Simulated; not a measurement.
# Sb3CuC2, a composed functional: a self-consistent calculation at fixed positions

Program: an electronic-structure code (development build), plane waves with its own PAW datasets. The cell is a known structure type with other elements put in, then strained and with its atoms displaced. It was generated, and needn't be a real material.

## Input

Lengths are in Å, energies in eV and positions fractional. Keys for the starting density, mixing and convergence are left out.

```yaml
crystal:
  lattice:
    - [3.5719, 0.014019, 0.058078]
    - [0.014019, 3.582435, 0.0851]
    - [0.127285, 0.186507, 8.029879]
  atoms:
    - { symbol: Sb, position: [0.513527, 0.51027, 0.002566] }
    - { symbol: Cu, position: [0.019885, 0.980144, 0.997796], spin: 1.0 }
    - { symbol: C, position: [0.988143, 0.507477, 0.735423] }
    - { symbol: C, position: [0.480664, 0.004519, 0.272746] }
    - { symbol: Sb, position: [0.958981, 0.512529, 0.386962] }
    - { symbol: Sb, position: [0.499915, 0.02496, 0.616701] }
kpoints:
  mp_grid: { grid: [3, 3, 1], shift: [0, 0, 0] }
magnetization:
  spin_polarized: true
scf:
  occupations: { method: cold, width: 0.0492 }
hamiltonian:
  pseudopotentials: { kind: paw }
  xc: { preset: r2scan0, exx: 0.19 }
basis:
  ecutwfc: 500
```

## Result

The hybrid ran on the mesh above. Its free energy and density were then corrected to a 5×5×3 mesh, by adding the change that an r2SCAN run showed between the two meshes.

- Free energy: -26618.7360 eV per cell, -4436.4560 eV per atom (its zero depends on the PAW datasets)
- Valence electrons: 72
- k-points at the start of the run: 5
- Spin: collinear
- Total spin moment of the cell: about 0.0 μB

Electrons near each atom are the smooth valence density's integral over a sphere (radii in Å: Sb 1.40, Cu 1.40, C 1.06). The spheres may overlap, only waves up to 11 Å⁻¹ are summed, and the values aren't ionic charges. The spin moments are the program's own, from other spheres that don't overlap.

| Atom | Electrons | Spin moment, μB |
|---|---|---|
| Sb 1 | 13.18 | 0.06 |
| Cu 2 | 18.71 | 0.01 |
| C 3 | 3.25 | -0.01 |
| C 4 | 3.25 | -0.01 |
| Sb 5 | 12.95 | 0.01 |
| Sb 6 | 12.94 | 0.01 |

Long-wave Fourier components of the smooth valence density, as its integral over the cell times exp(-iG·r), in electrons:

| h k l | d, Å | Re | Im |
|---|---|---|---|
| 0 0 1 | 8.020 | 10.5 | 0.29 |
| 0 0 2 | 4.010 | 24.0 | 0.33 |
| 0 1 0 | 3.579 | 5.40 | 1.88 |
| 1 0 0 | 3.571 | 5.20 | 1.32 |
| 0 1 1 | 3.327 | 6.95 | 10.9 |
| 1 0 1 | 3.301 | 6.97 | -9.90 |
| 1 0 -1 | 3.224 | 4.74 | 4.04 |
| 0 1 -1 | 3.213 | 4.47 | -4.64 |
| 0 1 2 | 2.735 | 3.50 | -12.2 |
| 1 0 2 | 2.710 | 4.14 | 14.8 |
| 0 0 3 | 2.673 | 32.2 | -0.23 |
| 1 0 -2 | 2.625 | 7.80 | -15.7 |
| 0 1 -2 | 2.610 | 7.20 | 16.0 |
| 1 1 0 | 2.536 | 2.45 | -1.50 |

This state isn't known to be the ground state.
